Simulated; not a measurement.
# CaSn3, a composed functional: a self-consistent calculation at fixed positions

Program: an electronic-structure code (development build), plane waves with its own PAW datasets. The cell is strained, with displaced atoms. It was generated, and needn't be a real material.

## Input

Lengths are in Å, energies in eV and positions fractional. Keys for the starting density, mixing and convergence are left out.

```yaml
crystal:
  lattice:
    - [4.738929, 0.02064, 0.006697]
    - [0.02064, 4.737112, 0.01086]
    - [0.006697, 0.01086, 4.727856]
  atoms:
    - { symbol: Ca, position: [0.990833, 0.024077, 0.97956] }
    - { symbol: Sn, position: [0.993761, 0.507301, 0.505803] }
    - { symbol: Sn, position: [0.502161, 0.982561, 0.513657] }
    - { symbol: Sn, position: [0.472734, 0.507841, 0.999044] }
kpoints:
  mp_grid: { grid: [2, 2, 2], shift: [0, 0, 0] }
magnetization:
  spin_polarized: false
scf:
  occupations: { method: fermi_dirac }
hamiltonian:
  pseudopotentials: { kind: paw }
  xc: { preset: r2scan0, exx: 0.125 }
basis:
  ecutwfc: 500
```

## Result

The hybrid ran on the mesh above. Its free energy and density were then corrected to a 4×4×4 mesh, by adding the change that an r2SCAN run showed between the two meshes.

- Free energy: -19938.5706 eV per cell, -4984.6427 eV per atom (its zero depends on the PAW datasets)
- Valence electrons: 52
- k-points at the start of the run: 8
- Spin: not polarised

Electrons near each atom are the smooth valence density's integral over a sphere (radii in Å: Ca 1.40, Sn 1.40). The spheres may overlap, only waves up to 11 Å⁻¹ are summed, and the values aren't ionic charges.

| Atom | Electrons |
|---|---|
| Ca 1 | 8.44 |
| Sn 2 | 12.19 |
| Sn 3 | 12.19 |
| Sn 4 | 12.18 |

Long-wave Fourier components of the smooth valence density, as its integral over the cell times exp(-iG·r), in electrons:

| h k l | d, Å | Re | Im |
|---|---|---|---|
| 1 0 0 | 4.739 | -3.26 | -0.86 |
| 0 1 0 | 4.737 | -3.56 | 1.09 |
| 0 0 1 | 4.728 | -3.46 | 2.38 |
| 1 1 0 | 3.365 | -2.95 | -0.28 |
| 0 1 1 | 3.354 | -2.91 | -0.68 |
| 1 0 1 | 3.352 | -2.95 | -1.38 |
| 1 0 -1 | 3.342 | -2.76 | -1.93 |
| 0 1 -1 | 3.339 | -2.95 | -3.01 |
| 1 -1 0 | 3.336 | -3.15 | 3.54 |
| 1 1 1 | 2.748 | 27.5 | 0.90 |
| 1 1 -1 | 2.735 | 27.2 | 1.32 |
| 1 -1 -1 | 2.727 | 27.2 | 2.62 |
| 1 -1 1 | 2.724 | 26.7 | 2.16 |
| 2 0 0 | 2.369 | 23.3 | 2.98 |

This state isn't known to be the ground state.
